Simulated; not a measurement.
# Tb2Si4Ag4, r2SCAN +U: a self-consistent calculation at fixed positions

Program: an electronic-structure code (development build), plane waves with its own PAW datasets. The cell matches entry 1509718 of the Crystallography Open Database, at 0.977 times its volume per atom.

## Input

Lengths are in Å, energies in eV and positions fractional. Keys for the starting density, mixing and convergence are left out.

```yaml
crystal:
  lattice:
    - [0.0, 0.0, 10.63782085]
    - [-4.09730023, 4.09730023, 0.0]
    - [2.04865012, 2.04865012, -5.31891042]
  atoms:
    - { symbol: Tb, position: [0.0, 0.0, 0.0], spin: 6.0 }
    - { symbol: Tb, position: [0.5, 0.5, 0.0], spin: -6.0 }
    - { symbol: Si, position: [0.3963, 0.0, 0.0] }
    - { symbol: Si, position: [0.8963, 0.5, 0.0] }
    - { symbol: Si, position: [0.1037, 0.5, 0.0] }
    - { symbol: Si, position: [0.6037, 0.0, 0.0] }
    - { symbol: Ag, position: [0.0, 0.75, 0.5] }
    - { symbol: Ag, position: [0.5, 0.25, 0.5] }
    - { symbol: Ag, position: [0.0, 0.25, 0.5] }
    - { symbol: Ag, position: [0.5, 0.75, 0.5] }
kpoints:
  mp_grid: { grid: [4, 3, 6], shift: [0.5, 0.0, 0.5] }
magnetization:
  spin_polarized: true
scf:
  occupations: { method: fermi_dirac, width: 0.0285 }
hamiltonian:
  pseudopotentials: { kind: paw }
  xc: r2scan
  hubbard:
    projectors: all-electron-ortho-atomic
    sites: [{ species: Tb, l: f, u_eff: 4.44 }]
basis:
  ecutwfc: 500
```

## Result

- Free energy: -52889.5277 eV per cell, -5288.9528 eV per atom (its zero depends on the PAW datasets)
- Energy extrapolated to zero smearing: -52889.5253 eV per cell
- Valence electrons: 130
- k-points at the start of the run: 36 (the crystal's symmetry wasn't imposed)
- Spin: collinear
- Total spin moment of the cell: about 0.0 μB

Electrons near each atom are the smooth valence density's integral over a sphere (radii in Å: Tb 1.40, Si 1.40, Ag 1.40). The spheres may overlap, only waves up to 11 Å⁻¹ are summed, and the values aren't ionic charges. The spin moments are the program's own, from other spheres that don't overlap.

| Atom | Electrons | Spin moment, μB |
|---|---|---|
| Tb 1 | 16.67 | 6.11 |
| Tb 2 | 16.67 | -6.11 |
| Si 3 | 3.67 | 0.00 |
| Si 4 | 3.67 | 0.00 |
| Si 5 | 3.67 | 0.00 |
| Si 6 | 3.67 | 0.00 |
| Ag 7 | 18.34 | 0.00 |
| Ag 8 | 18.34 | 0.00 |
| Ag 9 | 18.34 | 0.00 |
| Ag 10 | 18.34 | 0.00 |

Long-wave Fourier components of the smooth valence density, as its integral over the cell times exp(-iG·r), in electrons:

| h k l | d, Å | Re | Im |
|---|---|---|---|
| 2 0 -1 | 5.319 | -31.7 | 0.00 |
| 1 1 0 | 3.824 | 21.0 | 0.00 |
| 1 -1 0 | 3.824 | 21.0 | 0.00 |
| 1 1 -1 | 3.824 | 21.0 | 0.00 |
| 1 -1 -1 | 3.824 | 21.0 | 0.00 |
| 0 0 1 | 2.897 | -23.2 | 0.00 |
| 0 2 0 | 2.897 | -23.2 | 0.00 |
| 3 1 -1 | 2.681 | 21.8 | 0.00 |
| 3 -1 -1 | 2.681 | 21.8 | 0.00 |
| 3 1 -2 | 2.681 | 21.8 | 0.00 |
| 3 -1 -2 | 2.681 | 21.8 | 0.00 |
| 4 0 -2 | 2.659 | 64.1 | 0.00 |
| 2 0 0 | 2.544 | 64.5 | 0.00 |
| 2 0 -2 | 2.544 | 64.5 | 0.00 |

This state isn't known to be the ground state. An open f shell has many self-consistent states, and a run often ends in a higher one.
